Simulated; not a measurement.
# O6Ba2MoMn, PBE: a self-consistent calculation at fixed positions

Program: an electronic-structure code (development build), plane waves with its own PAW datasets. The cell is strained, with displaced atoms. It was generated, and needn't be a real material.

## Input

Lengths are in Å, energies in eV and positions fractional. Keys for the starting density, mixing and convergence are left out.

```yaml
crystal:
  lattice:
    - [-0.023371, 4.209473, 4.225603]
    - [4.195285, -0.011137, 4.213369]
    - [4.146511, 4.148465, 0.037637]
  atoms:
    - { symbol: O, position: [0.741552, 0.28243, 0.253712] }
    - { symbol: O, position: [0.252739, 0.748869, 0.241297] }
    - { symbol: O, position: [0.26178, 0.744088, 0.748182] }
    - { symbol: O, position: [0.720031, 0.288792, 0.74014] }
    - { symbol: O, position: [0.251707, 0.282425, 0.738675] }
    - { symbol: O, position: [0.719136, 0.729444, 0.26924] }
    - { symbol: Ba, position: [0.254538, 0.241343, 0.250578] }
    - { symbol: Ba, position: [0.751383, 0.78333, 0.711994] }
    - { symbol: Mo, position: [0.492066, 0.498318, 0.504563] }
    - { symbol: Mn, position: [0.007016, 0.011918, 0.01222] }
kpoints:
  mp_grid: { grid: [4, 4, 4], shift: [0.5, 0.5, 0.0] }
magnetization:
  spin_polarized: false
scf:
  occupations: { method: fermi_dirac }
  lower_state_search: "off"
hamiltonian:
  pseudopotentials: { kind: paw }
  xc: pbe
basis:
  ecutwfc: 420
```

## Result

- Free energy: -24164.8412 eV per cell, -2416.4841 eV per atom (its zero depends on the PAW datasets)
- Energy extrapolated to zero smearing: -24164.7366 eV per cell
- Valence electrons: 85
- k-points at the start of the run: 32
- Spin: not polarised

Electrons near each atom are the smooth valence density's integral over a sphere (radii in Å: O 0.95, Ba 1.40, Mo 1.40, Mn 1.40). The spheres may overlap, only waves up to 11 Å⁻¹ are summed, and the values aren't ionic charges.

| Atom | Electrons |
|---|---|
| O 1 | 5.65 |
| O 2 | 5.62 |
| O 3 | 5.61 |
| O 4 | 5.64 |
| O 5 | 5.67 |
| O 6 | 5.65 |
| Ba 7 | 7.35 |
| Ba 8 | 7.36 |
| Mo 9 | 13.33 |
| Mn 10 | 14.25 |

Long-wave Fourier components of the smooth valence density, as its integral over the cell times exp(-iG·r), in electrons:

| h k l | d, Å | Re | Im |
|---|---|---|---|
| 1 0 0 | 4.874 | -0.99 | -1.29 |
| 0 1 0 | 4.856 | -0.78 | -0.78 |
| 1 1 1 | 4.838 | -0.65 | -2.71 |
| 0 0 1 | 4.780 | -0.70 | -0.82 |
| 1 1 0 | 4.200 | 21.7 | -1.68 |
| 1 0 1 | 4.184 | 21.5 | -3.33 |
| 0 1 1 | 4.182 | 21.2 | -2.79 |
| 1 -1 0 | 2.984 | 15.9 | -0.29 |
| 2 1 1 | 2.982 | 15.6 | -4.89 |
| 1 2 1 | 2.973 | 15.7 | -1.98 |
| 1 0 -1 | 2.954 | 15.4 | -0.73 |
| 0 1 -1 | 2.947 | 15.4 | 0.06 |
| 1 1 2 | 2.933 | 14.7 | -1.61 |
| 2 0 1 | 2.543 | 3.50 | -1.64 |

This state isn't known to be the ground state.
